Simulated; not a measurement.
# In2Au2Li4, PBE: a self-consistent calculation at fixed positions

Program: an electronic-structure code (development build), plane waves with its own PAW datasets. The cell is a crystal's, with a point defect. It was generated, and needn't be a real material.

## Input

Lengths are in Å, energies in eV and positions fractional. Keys for the starting density, mixing and convergence are left out.

```yaml
crystal:
  lattice:
    - [-3.554384, 6.555988, 3.339713]
    - [3.11795, -0.094522, 3.092323]
    - [3.201425, 3.190513, -0.177997]
  atoms:
    - { symbol: In, position: [0.96043, 0.98539, 0.034311] }
    - { symbol: In, position: [0.481958, 0.479426, 0.035958] }
    - { symbol: Au, position: [0.10323, 0.264563, 0.306515] }
    - { symbol: Li, position: [0.606172, 0.954392, 0.221729] }
    - { symbol: Au, position: [0.38657, 0.169432, 0.717475] }
    - { symbol: Li, position: [0.836891, 0.612272, 0.760915] }
    - { symbol: Li, position: [0.199938, 0.711883, 0.604544] }
    - { symbol: Li, position: [0.781385, 0.231852, 0.495257] }
kpoints:
  mp_grid: { grid: [3, 5, 5], shift: [0.0, 0.5, 0.0] }
magnetization:
  spin_polarized: false
scf:
  occupations: { method: fermi_dirac }
  lower_state_search: "off"
hamiltonian:
  pseudopotentials: { kind: paw }
  xc: pbe
basis:
  ecutwfc: 420
```

## Result

- Free energy: -38315.2593 eV per cell, -4789.4074 eV per atom (its zero depends on the PAW datasets)
- Energy extrapolated to zero smearing: -38315.2187 eV per cell
- Valence electrons: 76
- k-points at the start of the run: 38
- Spin: not polarised

Electrons near each atom are the smooth valence density's integral over a sphere (radii in Å: In 1.40, Au 1.40, Li 1.40). The spheres may overlap, only waves up to 11 Å⁻¹ are summed, and the values aren't ionic charges.

| Atom | Electrons |
|---|---|
| In 1 | 11.61 |
| In 2 | 11.63 |
| Au 3 | 17.93 |
| Li 4 | 2.84 |
| Au 5 | 17.88 |
| Li 6 | 2.81 |
| Li 7 | 2.87 |
| Li 8 | 2.80 |

Long-wave Fourier components of the smooth valence density, as its integral over the cell times exp(-iG·r), in electrons:

| h k l | d, Å | Re | Im |
|---|---|---|---|
| 1 0 0 | 7.808 | 1.08 | -16.5 |
| 1 0 1 | 3.933 | -1.02 | -11.9 |
| 2 0 0 | 3.904 | 18.7 | 6.19 |
| 0 1 0 | 3.842 | 5.74 | -24.6 |
| 0 0 1 | 3.842 | 6.74 | -2.14 |
| 0 1 1 | 3.780 | -3.72 | 11.6 |
| 1 -1 0 | 3.712 | 22.8 | -0.45 |
| 1 1 1 | 3.570 | 5.94 | 0.23 |
| 1 -1 -1 | 3.256 | -9.76 | 6.52 |
| 2 0 1 | 3.255 | -8.97 | 0.21 |
| 1 1 0 | 3.232 | -4.72 | 0.68 |
| 1 0 -1 | 3.106 | -4.53 | 20.2 |
| 2 -1 0 | 3.012 | 1.07 | 11.2 |
| 2 1 1 | 2.890 | -5.12 | 20.8 |

This state isn't known to be the ground state.
